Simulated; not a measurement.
# Ge3Ta, PBE: a self-consistent calculation at fixed positions

Program: an electronic-structure code (development build), plane waves with its own PAW datasets. The cell is a known structure type with other elements put in, at an estimated volume. It was generated, and needn't be a real material.

## Input

Lengths are in Å, energies in eV and positions fractional. Keys for the starting density, mixing and convergence are left out.

```yaml
crystal:
  lattice:
    - [0.0, 3.849091, 0.0]
    - [3.849091, 0.0, 0.0]
    - [1.924546, 1.924546, -4.539693]
  atoms:
    - { symbol: Ge, position: [0.5, 0.5, 0.0] }
    - { symbol: Ta, position: [0.0, 0.0, 0.0] }
    - { symbol: Ge, position: [0.75, 0.25, 0.5] }
    - { symbol: Ge, position: [0.25, 0.75, 0.5] }
kpoints:
  mp_grid: { grid: [5, 5, 4], shift: [0.0, 0.0, 0.5] }
magnetization:
  spin_polarized: false
scf:
  occupations: { method: fermi_dirac }
  lower_state_search: "off"
hamiltonian:
  pseudopotentials: { kind: paw }
  xc: pbe
basis:
  ecutwfc: 420
```

## Result

- Free energy: -22816.1817 eV per cell, -5704.0454 eV per atom (its zero depends on the PAW datasets)
- Energy extrapolated to zero smearing: -22816.1398 eV per cell
- Valence electrons: 55
- k-points at the start of the run: 30
- Spin: not polarised

Electrons near each atom are the smooth valence density's integral over a sphere (radii in Å: Ge 1.40, Ta 1.40). The spheres may overlap, only waves up to 11 Å⁻¹ are summed, and the values aren't ionic charges.

| Atom | Electrons |
|---|---|
| Ge 1 | 13.16 |
| Ta 2 | 11.20 |
| Ge 3 | 13.03 |
| Ge 4 | 13.03 |

Long-wave Fourier components of the smooth valence density, as its integral over the cell times exp(-iG·r), in electrons:

| h k l | d, Å | Re | Im |
|---|---|---|---|
| 0 0 1 | 4.540 | -2.21 | 0.00 |
| 0 1 1 | 3.544 | -2.75 | 0.00 |
| 0 1 0 | 3.544 | -2.76 | 0.00 |
| 1 0 0 | 3.544 | -2.76 | 0.00 |
| 1 0 1 | 3.544 | -2.75 | 0.00 |
| 1 1 1 | 2.722 | -3.39 | 0.00 |
| 1 -1 0 | 2.722 | -3.39 | 0.00 |
| 0 1 2 | 2.379 | -3.70 | 0.00 |
| 0 1 -1 | 2.379 | -3.71 | 0.00 |
| 1 0 2 | 2.379 | -3.70 | 0.00 |
| 1 0 -1 | 2.379 | -3.71 | 0.00 |
| 1 1 0 | 2.334 | 29.1 | 0.00 |
| 1 1 2 | 2.334 | 29.2 | 0.00 |
| 1 -1 1 | 2.334 | 29.1 | 0.00 |

This state isn't known to be the ground state.
